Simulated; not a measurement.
# Zr2Br2Cl, r2SCAN: a self-consistent calculation at fixed positions

Program: an electronic-structure code (development build), plane waves with its own PAW datasets. The cell is a crystal's, with a point defect. It was generated, and needn't be a real material.

## Input

Lengths are in Å, energies in eV and positions fractional. Keys for the starting density, mixing and convergence are left out.

```yaml
crystal:
  lattice:
    - [3.654087, -0.067933, -0.051715]
    - [-1.885876, 3.196337, 0.111306]
    - [-1.984789, 1.351638, 10.109134]
  atoms:
    - { symbol: Zr, position: [0.210408, 0.788397, 0.60304] }
    - { symbol: Zr, position: [0.835877, 0.219685, 0.363118] }
    - { symbol: Br, position: [0.342517, 0.58748, 0.160344] }
    - { symbol: Br, position: [0.696505, 0.420369, 0.846255] }
    - { symbol: Cl, position: [0.061713, 0.028371, 0.981372] }
kpoints:
  mp_grid: { grid: [6, 6, 2], shift: [0.0, 0.0, 0.0] }
magnetization:
  spin_polarized: false
scf:
  occupations: { method: fermi_dirac, width: 0.0755 }
  lower_state_search: "off"
hamiltonian:
  pseudopotentials: { kind: paw }
  xc: r2scan
basis:
  ecutwfc: 500
```

## Result

- Free energy: -15059.0644 eV per cell, -3011.8129 eV per atom (its zero depends on the PAW datasets)
- Energy extrapolated to zero smearing: -15059.0298 eV per cell
- Valence electrons: 45
- k-points at the start of the run: 40
- Spin: not polarised

Electrons near each atom are the smooth valence density's integral over a sphere (radii in Å: Zr 1.40, Br 1.40, Cl 1.28). The spheres may overlap, only waves up to 11 Å⁻¹ are summed, and the values aren't ionic charges.

| Atom | Electrons |
|---|---|
| Zr 1 | 9.69 |
| Zr 2 | 9.77 |
| Br 3 | 6.15 |
| Br 4 | 6.14 |
| Cl 5 | 6.37 |

Long-wave Fourier components of the smooth valence density, as its integral over the cell times exp(-iG·r), in electrons:

| h k l | d, Å | Re | Im |
|---|---|---|---|
| 0 0 1 | 10.041 | -2.43 | -1.08 |
| 0 0 2 | 5.021 | 2.62 | 1.75 |
| 0 0 3 | 3.347 | 4.76 | 4.28 |
| 1 -1 -1 | 3.210 | 0.69 | -1.38 |
| 0 1 1 | 3.123 | -6.62 | -0.98 |
| 0 1 0 | 3.123 | 1.05 | -0.58 |
| 1 -1 0 | 3.110 | -6.51 | 0.48 |
| 1 0 0 | 3.097 | 5.41 | -1.74 |
| 1 0 -1 | 3.046 | -4.33 | 0.64 |
| 1 -1 -2 | 3.009 | 3.83 | -3.13 |
| 1 0 1 | 2.880 | 1.81 | -0.31 |
| 0 1 2 | 2.859 | 18.1 | 1.93 |
| 0 1 -1 | 2.859 | 4.12 | -1.65 |
| 1 -1 1 | 2.777 | 17.5 | -0.90 |

This state isn't known to be the ground state.
